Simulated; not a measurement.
# As2O6Ba6B2, r2SCAN: a self-consistent calculation at fixed positions

Program: an electronic-structure code (development build), plane waves with its own PAW datasets. The cell is a slab in vacuum. It was generated, and needn't be a real material.

## Input

Lengths are in Å, energies in eV and positions fractional. Keys for the starting density, mixing and convergence are left out.

```yaml
crystal:
  lattice:
    - [9.918228, 0.0, 0.0]
    - [0.048069, 13.307567, 0.0]
    - [0.0, 0.0, 13.281471]
  atoms:
    - { symbol: As, position: [0.106215, 0.003333, 0.047772] }
    - { symbol: As, position: [0.110929, 0.501494, 0.04799] }
    - { symbol: O, position: [0.344624, 0.747388, 0.163581] }
    - { symbol: O, position: [0.600409, 0.252476, 0.043779] }
    - { symbol: O, position: [0.851283, 0.753517, 0.138054] }
    - { symbol: O, position: [0.36281, 0.255295, 0.145567] }
    - { symbol: O, position: [0.626199, 0.747954, 0.047132] }
    - { symbol: O, position: [0.86755, 0.248438, 0.16357] }
    - { symbol: Ba, position: [0.439988, 0.905329, 0.046524] }
    - { symbol: Ba, position: [0.775018, 0.398804, 0.040621] }
    - { symbol: Ba, position: [0.435776, 0.601538, 0.053378] }
    - { symbol: Ba, position: [0.772971, 0.104834, 0.050562] }
    - { symbol: B, position: [0.42924, 0.254255, 0.045616] }
    - { symbol: B, position: [0.778932, 0.749963, 0.043395] }
    - { symbol: Ba, position: [0.114975, 0.746274, 0.032879] }
    - { symbol: Ba, position: [0.104608, 0.256248, 0.038299] }
kpoints:
  mp_grid: { grid: [2, 2, 1], shift: [0.5, 0.0, 0.0] }
magnetization:
  spin_polarized: false
scf:
  occupations: { method: fermi_dirac }
  lower_state_search: "off"
hamiltonian:
  pseudopotentials: { kind: paw }
  xc: r2scan
basis:
  ecutwfc: 500
```

## Result

- Free energy: -49240.5576 eV per cell, -3077.5348 eV per atom (its zero depends on the PAW datasets)
- Energy extrapolated to zero smearing: -49240.3313 eV per cell
- Valence electrons: 132
- k-points at the start of the run: 2
- Spin: not polarised

Electrons near each atom are the smooth valence density's integral over a sphere (radii in Å: As 1.40, O 0.95, Ba 1.40, B 1.15). The spheres may overlap, only waves up to 11 Å⁻¹ are summed, and the values aren't ionic charges.

| Atom | Electrons |
|---|---|
| As 1 | 13.80 |
| As 2 | 13.84 |
| O 3 | 5.47 |
| O 4 | 5.59 |
| O 5 | 5.63 |
| O 6 | 5.60 |
| O 7 | 5.66 |
| O 8 | 5.47 |
| Ba 9 | 7.30 |
| Ba 10 | 7.32 |
| Ba 11 | 7.34 |
| Ba 12 | 7.34 |
| B 13 | 2.94 |
| B 14 | 3.41 |
| Ba 15 | 7.32 |
| Ba 16 | 7.32 |

Long-wave Fourier components of the smooth valence density, as its integral over the cell times exp(-iG·r), in electrons:

| h k l | d, Å | Re | Im |
|---|---|---|---|
| 0 1 0 | 13.308 | -0.85 | -0.69 |
| 0 0 1 | 13.281 | 112 | -49.0 |
| 1 0 0 | 9.918 | 12.5 | -10.3 |
| 0 1 1 | 9.401 | -1.04 | -0.29 |
| 0 1 -1 | 9.401 | -0.48 | -0.60 |
| 1 1 0 | 7.966 | 9.23 | -6.04 |
| 1 0 1 | 7.947 | 8.78 | -11.9 |
| 1 0 -1 | 7.947 | 14.6 | -6.50 |
| 1 -1 0 | 7.939 | -9.12 | 7.99 |
| 1 1 1 | 6.832 | 4.69 | -8.61 |
| 1 1 -1 | 6.832 | 9.31 | -0.77 |
| 1 -1 1 | 6.814 | -3.15 | 8.95 |
| 1 -1 -1 | 6.814 | -11.4 | 2.95 |
| 0 2 0 | 6.654 | -18.8 | -0.47 |

This state isn't known to be the ground state.
